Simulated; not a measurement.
# Ca4Cd2As4Sb, PBE with spin-orbit coupling: a self-consistent calculation at fixed positions

Program: an electronic-structure code (development build), plane waves with its own PAW datasets. The cell is a crystal's, with a point defect. It was generated, and needn't be a real material.

## Input

Lengths are in Å, energies in eV and positions fractional. Keys for the starting density, mixing and convergence are left out.

```yaml
crystal:
  lattice:
    - [4.546778, -0.146837, 0.001376]
    - [2.554155, -8.837356, 0.14322]
    - [-0.002276, 0.123339, -7.549385]
  atoms:
    - { symbol: Ca, position: [0.3203, 0.397381, 0.454469] }
    - { symbol: Ca, position: [0.705836, 0.593164, 0.957958] }
    - { symbol: Ca, position: [0.532854, 0.030859, 0.747185] }
    - { symbol: Ca, position: [0.497605, 0.940039, 0.289001] }
    - { symbol: Cd, position: [0.135038, 0.808236, 0.598337] }
    - { symbol: Cd, position: [0.8794, 0.205084, 0.130424] }
    - { symbol: As, position: [0.056302, 0.881567, 0.003779] }
    - { symbol: As, position: [0.991914, 0.131603, 0.476653] }
    - { symbol: As, position: [0.273727, 0.363343, 0.988124] }
    - { symbol: As, position: [0.735647, 0.643825, 0.472286] }
    - { symbol: Sb, position: [0.245717, 0.582566, 0.147407] }
kpoints:
  mp_grid: { grid: [4, 2, 3], shift: [0.5, 0.0, 0.0] }
magnetization:
  noncollinear: true
  spin_orbit: true
scf:
  occupations: { method: fermi_dirac }
hamiltonian:
  pseudopotentials: { kind: paw_fr }
  xc: pbe
basis:
  ecutwfc: 420
```

## Result

- Free energy: -49698.2270 eV per cell, -4518.0206 eV per atom (its zero depends on the PAW datasets)
- Energy extrapolated to zero smearing: -49698.1740 eV per cell
- Valence electrons: 155
- k-points at the start of the run: 12
- Spin: spinor wavefunctions, with every site's spin moment under 0.01 μB

Electrons near each atom are the smooth valence density's integral over a sphere (radii in Å: Ca 1.40, Cd 1.40, As 1.40, Sb 1.40). The spheres may overlap, only waves up to 11 Å⁻¹ are summed, and the values aren't ionic charges.

| Atom | Electrons |
|---|---|
| Ca 1 | 8.41 |
| Ca 2 | 8.66 |
| Ca 3 | 8.36 |
| Ca 4 | 8.45 |
| Cd 5 | 18.71 |
| Cd 6 | 18.69 |
| As 7 | 13.95 |
| As 8 | 14.04 |
| As 9 | 14.26 |
| As 10 | 13.94 |
| Sb 11 | 13.57 |

Long-wave Fourier components of the smooth valence density, as its integral over the cell times exp(-iG·r), in electrons:

| h k l | d, Å | Re | Im |
|---|---|---|---|
| 0 1 0 | 8.747 | 4.48 | 7.20 |
| 0 0 1 | 7.546 | 3.79 | -17.4 |
| 0 1 -1 | 5.808 | 3.19 | -23.4 |
| 0 1 1 | 5.624 | -24.0 | -5.74 |
| 1 1 0 | 4.465 | 21.2 | 4.57 |
| 0 2 0 | 4.373 | -8.04 | -5.14 |
| 1 0 0 | 4.327 | 24.6 | -14.0 |
| 1 1 -1 | 3.855 | 10.6 | 19.4 |
| 0 2 -1 | 3.838 | 19.4 | 12.5 |
| 1 1 1 | 3.830 | -1.46 | 6.98 |
| 0 0 2 | 3.773 | 44.8 | -21.7 |
| 1 0 1 | 3.768 | 4.78 | -9.07 |
| 1 0 -1 | 3.739 | -3.05 | -1.10 |
| 0 2 1 | 3.732 | -7.14 | 13.3 |

This state isn't known to be the ground state.
